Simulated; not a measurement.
# Na4Ag2Sb2, r2SCAN: a self-consistent calculation at fixed positions

Program: an electronic-structure code (development build), plane waves with its own PAW datasets. The cell is a known structure type with other elements put in, at an estimated volume, with no exact symmetry. It was generated, and needn't be a real material.

## Input

Lengths are in Å, energies in eV and positions fractional. Keys for the starting density, mixing and convergence are left out.

```yaml
crystal:
  lattice:
    - [4.71336395, 4.00586003, -0.02300594]
    - [4.66869375, -3.95333849, -0.02266753]
    - [0.02837559, 0.00024757, -5.78907467]
  atoms:
    - { symbol: Na, position: [0.682563, 0.967829, 0.778445] }
    - { symbol: Na, position: [0.291418, 0.069158, 0.288375] }
    - { symbol: Na, position: [0.94858, 0.689364, 0.2549] }
    - { symbol: Na, position: [0.0296, 0.329777, 0.736561] }
    - { symbol: Ag, position: [0.474931, 0.426278, 0.986007] }
    - { symbol: Ag, position: [0.459681, 0.473087, 0.461831] }
    - { symbol: Sb, position: [0.241828, 0.762149, 0.773379] }
    - { symbol: Sb, position: [0.820917, 0.198397, 0.218922] }
kpoints:
  mp_grid: { grid: [3, 3, 3], shift: [0.0, 0.0, 0.5] }
magnetization:
  spin_polarized: false
scf:
  occupations: { method: cold, width: 0.0289 }
  lower_state_search: "off"
hamiltonian:
  pseudopotentials: { kind: paw }
  xc: r2scan
basis:
  ecutwfc: 500
```

## Result

- Free energy: -34163.6302 eV per cell, -4270.4538 eV per atom (its zero depends on the PAW datasets)
- Energy extrapolated to zero smearing: -34163.6302 eV per cell
- Valence electrons: 104
- k-points at the start of the run: 14
- Spin: not polarised

Electrons near each atom are the smooth valence density's integral over a sphere (radii in Å: Na 1.40, Ag 1.40, Sb 1.40). The spheres may overlap, only waves up to 11 Å⁻¹ are summed, and the values aren't ionic charges.

| Atom | Electrons |
|---|---|
| Na 1 | 8.23 |
| Na 2 | 8.25 |
| Na 3 | 8.22 |
| Na 4 | 8.23 |
| Ag 5 | 18.13 |
| Ag 6 | 18.04 |
| Sb 7 | 13.18 |
| Sb 8 | 13.18 |

Long-wave Fourier components of the smooth valence density, as the integral over the cell of the density times exp(-iG·r), in electrons:

| h k l | d, Å | Re | Im |
|---|---|---|---|
| 1 0 0 | 6.103 | -16.8 | -7.56 |
| 0 1 0 | 6.036 | -18.5 | -11.2 |
| 0 0 1 | 5.789 | 3.40 | -2.36 |
| 1 1 0 | 4.691 | 32.0 | 14.3 |
| 1 0 1 | 4.213 | 9.98 | 1.68 |
| 0 1 1 | 4.191 | -10.8 | -3.85 |
| 1 0 -1 | 4.187 | -11.0 | 7.58 |
| 0 1 -1 | 4.165 | 14.5 | -2.91 |
| 1 -1 0 | 3.979 | 7.22 | 2.64 |
| 1 1 1 | 3.662 | 2.86 | 3.43 |
| 1 1 -1 | 3.627 | 3.61 | 6.40 |
| 1 -1 1 | 3.279 | -21.4 | -10.6 |
| 1 -1 -1 | 3.279 | 14.8 | 7.59 |
| 2 0 0 | 3.051 | 10.2 | 16.2 |

This state isn't known to be the ground state.
